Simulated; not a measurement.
# Tl4Ca2O7F, r2SCAN: a self-consistent calculation at fixed positions

Program: an electronic-structure code (development build), plane waves with its own PAW datasets. The cell is a crystal's, with a point defect. It was generated, and needn't be a real material.

## Input

Lengths are in Å, energies in eV and positions fractional. Keys for the starting density, mixing and convergence are left out.

```yaml
crystal:
  lattice:
    - [3.391502, 0.004922, -0.005478]
    - [1.687594, -5.588389, -0.008731]
    - [0.017263, -0.011394, -11.099158]
  atoms:
    - { symbol: Tl, position: [0.352598, 0.283023, 0.928531] }
    - { symbol: Tl, position: [0.647441, 0.739198, 0.438199] }
    - { symbol: Tl, position: [0.659064, 0.755727, 0.062815] }
    - { symbol: Tl, position: [0.413355, 0.237036, 0.573943] }
    - { symbol: Ca, position: [0.146864, 0.75859, 0.755013] }
    - { symbol: Ca, position: [0.87413, 0.190208, 0.267546] }
    - { symbol: O, position: [0.238517, 0.40894, 0.370243] }
    - { symbol: O, position: [0.760615, 0.579707, 0.853012] }
    - { symbol: O, position: [0.640752, 0.622906, 0.634626] }
    - { symbol: O, position: [0.275629, 0.434661, 0.129636] }
    - { symbol: O, position: [0.020052, 0.98556, 0.007782] }
    - { symbol: O, position: [0.99614, 0.993407, 0.501986] }
    - { symbol: F, position: [0.515802, 0.041593, 0.729326] }
    - { symbol: O, position: [0.559549, 0.940224, 0.245745] }
kpoints:
  mp_grid: { grid: [6, 3, 2], shift: [0.0, 0.5, 0.0] }
magnetization:
  spin_polarized: false
scf:
  occupations: { method: fermi_dirac }
hamiltonian:
  pseudopotentials: { kind: paw }
  xc: r2scan
basis:
  ecutwfc: 500
```

## Result

- Free energy: -54265.0763 eV per cell, -3876.0769 eV per atom (its zero depends on the PAW datasets)
- Energy extrapolated to zero smearing: -54265.0279 eV per cell
- Valence electrons: 121
- k-points at the start of the run: 20
- Spin: not polarised

Electrons near each atom are the smooth valence density's integral over a sphere (radii in Å: Tl 1.40, Ca 1.40, O 0.95, F 0.96). The spheres may overlap, only waves up to 11 Å⁻¹ are summed, and the values aren't ionic charges.

| Atom | Electrons |
|---|---|
| Tl 1 | 11.13 |
| Tl 2 | 11.15 |
| Tl 3 | 11.19 |
| Tl 4 | 11.26 |
| Ca 5 | 8.76 |
| Ca 6 | 8.67 |
| O 7 | 5.51 |
| O 8 | 5.59 |
| O 9 | 5.57 |
| O 10 | 5.47 |
| O 11 | 5.58 |
| O 12 | 5.62 |
| F 13 | 6.78 |
| O 14 | 5.63 |

Long-wave Fourier components of the smooth valence density, as its integral over the cell times exp(-iG·r), in electrons:

| h k l | d, Å | Re | Im |
|---|---|---|---|
| 0 0 1 | 11.099 | -1.76 | 2.67 |
| 0 1 0 | 5.591 | 5.56 | 3.28 |
| 0 0 2 | 5.550 | 7.89 | -0.87 |
| 0 1 1 | 4.997 | -6.91 | -0.61 |
| 0 1 -1 | 4.989 | 0.58 | 3.03 |
| 0 1 2 | 3.943 | 0.73 | -4.10 |
| 0 1 -2 | 3.934 | -4.30 | 5.28 |
| 0 0 3 | 3.700 | 3.03 | -2.03 |
| 1 0 0 | 3.248 | -15.2 | 2.73 |
| 1 1 0 | 3.243 | -18.3 | 5.71 |
| 1 0 1 | 3.119 | 9.03 | -7.49 |
| 1 1 1 | 3.116 | -4.30 | 1.33 |
| 1 0 -1 | 3.115 | -1.81 | 2.68 |
| 1 1 -1 | 3.110 | 1.93 | 1.69 |

This state isn't known to be the ground state.
